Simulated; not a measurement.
# Y2BrP, a composed functional: a self-consistent calculation at fixed positions

Program: an electronic-structure code (development build), plane waves with its own PAW datasets. The cell is a known structure type with other elements put in, then strained and with its atoms displaced. It was generated, and needn't be a real material.

## Input

Lengths are in Å, energies in eV and positions fractional. Keys for the starting density, mixing and convergence are left out.

```yaml
crystal:
  lattice:
    - [2.170188, 3.769459, 0.000125]
    - [-2.172676, 3.770896, -0.002726]
    - [0.005575, -2.515952, 7.2378]
  atoms:
    - { symbol: "Y", position: [0.184633, 0.310794, 0.74495] }
    - { symbol: "Y", position: [0.668922, 0.795521, 0.264144] }
    - { symbol: Br, position: [0.943304, 0.975175, 0.94536] }
    - { symbol: P, position: [0.498923, 0.588383, 0.510961] }
kpoints:
  mp_grid: { grid: [5, 5, 3], shift: [0.5, 0.5, 0.0] }
magnetization:
  spin_polarized: false
scf:
  occupations: { method: fermi_dirac }
  lower_state_search: "off"
hamiltonian:
  pseudopotentials: { kind: paw }
  xc: { exchange: r2scan, correlation: pbe }
basis:
  ecutwfc: 500
```

## Result

- Free energy: -11274.6881 eV per cell, -2818.6720 eV per atom (its zero depends on the PAW datasets)
- Energy extrapolated to zero smearing: -11274.6332 eV per cell
- Valence electrons: 34
- k-points at the start of the run: 38
- Spin: not polarised

Electrons near each atom are the smooth valence density's integral over a sphere (radii in Å: Y 1.40, Br 1.40, P 1.39). The spheres may overlap, only waves up to 11 Å⁻¹ are summed, and the values aren't ionic charges.

| Atom | Electrons |
|---|---|
| Y 1 | 8.77 |
| Y 2 | 8.70 |
| Br 3 | 6.22 |
| P 4 | 4.46 |

Long-wave Fourier components of the smooth valence density, as its integral over the cell times exp(-iG·r), in electrons:

| h k l | d, Å | Re | Im |
|---|---|---|---|
| 0 0 1 | 7.237 | 0.08 | 2.36 |
| 1 1 -1 | 3.715 | 3.39 | 2.34 |
| 0 1 0 | 3.708 | 0.89 | 2.19 |
| 1 0 0 | 3.708 | 0.37 | 0.98 |
| 0 0 2 | 3.619 | -6.87 | 2.79 |
| 1 1 0 | 3.561 | -6.84 | -0.99 |
| 0 1 -1 | 3.558 | -5.77 | 1.73 |
| 1 0 -1 | 3.554 | -4.50 | -5.65 |
| 1 1 -2 | 3.098 | 15.0 | 0.59 |
| 1 0 1 | 3.093 | 13.9 | 6.27 |
| 0 1 1 | 3.091 | 14.1 | -3.52 |
| 0 1 -2 | 2.846 | 2.51 | -1.14 |
| 1 1 1 | 2.846 | 0.10 | 2.98 |
| 1 0 -2 | 2.842 | 2.42 | -0.23 |

This state isn't known to be the ground state.
